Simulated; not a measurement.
# O3Co2Rb2, PBE with spin-orbit coupling: a self-consistent calculation at fixed positions

Program: an electronic-structure code (development build), plane waves with its own PAW datasets. The cell is a known structure type with other elements put in, at an estimated volume. It was generated, and needn't be a real material.

## Input

Lengths are in Å, energies in eV and positions fractional. Keys for the starting density, mixing and convergence are left out.

```yaml
crystal:
  lattice:
    - [2.875036, 4.979708, 0.0]
    - [-2.875036, 4.979708, 0.0]
    - [0.0, -3.319802, 4.755828]
  atoms:
    - { symbol: O, position: [0.0, 0.0, 0.5] }
    - { symbol: O, position: [0.5, 0.0, 0.5] }
    - { symbol: O, position: [0.0, 0.5, 0.5] }
    - { symbol: Co, position: [0.2351, 0.2351, 0.7053], spin: 3, spin_axis: [0.0, -0.57239, 0.81998] }
    - { symbol: Co, position: [0.7649, 0.7649, 0.2947], spin: -3, spin_axis: [0.0, -0.57239, 0.81998] }
    - { symbol: Rb, position: [0.0, 0.0, 0.0] }
    - { symbol: Rb, position: [0.5, 0.5, 0.5] }
kpoints:
  mp_grid: { grid: [4, 4, 4], shift: [0.0, 0.0, 0.5] }
magnetization:
  noncollinear: true
  spin_orbit: true
scf:
  occupations: { method: cold, width: 0.1469 }
hamiltonian:
  pseudopotentials: { kind: paw_fr }
  xc: pbe
basis:
  ecutwfc: 420
```

## Result

- Free energy: -18487.5792 eV per cell, -2641.0827 eV per atom (its zero depends on the PAW datasets)
- Energy extrapolated to zero smearing: -18487.5704 eV per cell
- Valence electrons: 70
- k-points at the start of the run: 32
- Spin: spinor wavefunctions
- Total spin moment of the cell: about (0.0, 0.0, 0.0) μB

Electrons near each atom are the smooth valence density's integral over a sphere (radii in Å: O 0.95, Co 1.39, Rb 1.40). The spheres may overlap, only waves up to 11 Å⁻¹ are summed, and the values aren't ionic charges. The spin moments are the program's own, under a smooth weight round each atom that overlaps its neighbours', so an atom can show some of a neighbour's spin and they needn't add up to the total.

| Atom | Electrons | Spin moment (x, y, z), μB |
|---|---|---|
| O 1 | 5.58 | 0.00, 0.00, 0.00 |
| O 2 | 5.58 | 0.00, 0.00, 0.00 |
| O 3 | 5.58 | 0.00, 0.00, 0.00 |
| Co 4 | 16.67 | 0.00, -0.41, 2.00 |
| Co 5 | 16.67 | 0.00, 0.41, -2.00 |
| Rb 6 | 7.52 | 0.00, 0.00, 0.00 |
| Rb 7 | 7.52 | 0.00, 0.00, 0.00 |

Long-wave Fourier components of the smooth valence density, as its integral over the cell times exp(-iG·r), in electrons:

| h k l | d, Å | Re | Im |
|---|---|---|---|
| 0 0 1 | 4.756 | -24.7 | 0.00 |
| 0 1 0 | 4.702 | 8.23 | 0.00 |
| 1 0 0 | 4.702 | 8.23 | 0.00 |
| 1 1 -1 | 4.702 | 8.23 | 0.00 |
| 1 1 0 | 4.083 | -21.4 | 0.00 |
| 0 1 -1 | 4.083 | -21.4 | 0.00 |
| 1 0 -1 | 4.083 | -21.4 | 0.00 |
| 0 1 1 | 2.900 | 26.3 | 0.00 |
| 1 0 1 | 2.900 | 26.3 | 0.00 |
| 1 1 -2 | 2.900 | 26.3 | 0.00 |
| 1 -1 0 | 2.875 | 27.9 | 0.00 |
| 1 2 -1 | 2.875 | 28.0 | 0.00 |
| 2 1 -1 | 2.875 | 28.0 | 0.00 |
| 1 1 1 | 2.476 | 13.7 | 0.00 |

A later search on this cell and these settings reached a state 15 meV per atom lower, so the state above isn't the ground state.
